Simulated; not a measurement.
# Cl4Se4Hg6, r2SCAN: a self-consistent calculation at fixed positions

Program: an electronic-structure code (development build), plane waves with its own PAW datasets. The cell is a slab in vacuum. It was generated, and needn't be a real material.

## Input

Lengths are in Å, energies in eV and positions fractional. Keys for the starting density, mixing and convergence are left out.

```yaml
crystal:
  lattice:
    - [7.959173, 0.0, 0.0]
    - [-2.620881, 7.510773, 0.0]
    - [0.0, 0.0, 22.63114444]
  atoms:
    - { symbol: Cl, position: [0.202714, 0.863566, 0.46813354] }
    - { symbol: Cl, position: [0.940244, 0.048198, 0.59202342] }
    - { symbol: Cl, position: [0.47275, 0.620837, 0.58330728] }
    - { symbol: Cl, position: [0.634891, 0.353866, 0.45289293] }
    - { symbol: Se, position: [0.464396, 0.135899, 0.62040003] }
    - { symbol: Se, position: [0.945445, 0.550284, 0.59869067] }
    - { symbol: Se, position: [0.707823, 0.867312, 0.43803905] }
    - { symbol: Se, position: [0.120907, 0.330029, 0.45643048] }
    - { symbol: Hg, position: [0.639071, 0.051627, 0.52771936] }
    - { symbol: Hg, position: [0.223719, 0.12412, 0.37558861] }
    - { symbol: Hg, position: [0.272872, 0.265333, 0.54030217] }
    - { symbol: Hg, position: [0.880089, 0.710903, 0.50980494] }
    - { symbol: Hg, position: [0.2287, 0.823409, 0.62441139] }
    - { symbol: Hg, position: [0.383227, 0.613851, 0.43671815] }
kpoints:
  mp_grid: { grid: [3, 3, 1], shift: [0.0, 0.5, 0.0] }
magnetization:
  spin_polarized: false
scf:
  occupations: { method: cold, width: 0.0246 }
  lower_state_search: "off"
hamiltonian:
  pseudopotentials: { kind: paw }
  xc: r2scan
efield:
  axis: 3
  dipole_correction: true
  amplitude: 0.103
basis:
  ecutwfc: 500
```

## Result

- Free energy: -109216.9873 eV per cell, -7801.2134 eV per atom (its zero depends on the PAW datasets)
- Energy extrapolated to zero smearing: -109216.9873 eV per cell
- Valence electrons: 212
- k-points at the start of the run: 5
- Spin: not polarised

Electrons near each atom are the smooth valence density's integral over a sphere (radii in Å: Cl 1.28, Se 1.40, Hg 1.40). The spheres may overlap, only waves up to 11 Å⁻¹ are summed, and the values aren't ionic charges.

| Atom | Electrons |
|---|---|
| Cl 1 | 6.18 |
| Cl 2 | 6.15 |
| Cl 3 | 6.13 |
| Cl 4 | 6.14 |
| Se 5 | 14.85 |
| Se 6 | 14.79 |
| Se 7 | 14.87 |
| Se 8 | 14.96 |
| Hg 9 | 18.41 |
| Hg 10 | 18.40 |
| Hg 11 | 18.50 |
| Hg 12 | 18.51 |
| Hg 13 | 18.48 |
| Hg 14 | 18.46 |

Long-wave Fourier components of the smooth valence density, as its integral over the cell times exp(-iG·r), in electrons:

| h k l | d, Å | Re | Im |
|---|---|---|---|
| 0 0 1 | 22.631 | -184 | 15.6 |
| 0 0 2 | 11.316 | 116 | -21.3 |
| 0 0 3 | 7.544 | -38.6 | 13.2 |
| 1 0 0 | 7.515 | -5.58 | -33.9 |
| 0 1 0 | 7.511 | 18.6 | 2.77 |
| 1 0 1 | 7.132 | 2.74 | 23.7 |
| 1 0 -1 | 7.132 | 6.34 | 22.3 |
| 0 1 1 | 7.128 | -19.9 | -1.03 |
| 0 1 -1 | 7.128 | -5.06 | -5.29 |
| 1 -1 0 | 6.487 | 10.4 | -7.64 |
| 1 0 2 | 6.260 | 1.63 | -0.36 |
| 1 0 -2 | 6.260 | -5.42 | 5.39 |
| 0 1 2 | 6.258 | 5.61 | -0.74 |
| 0 1 -2 | 6.258 | -8.43 | 8.24 |

This state isn't known to be the ground state.
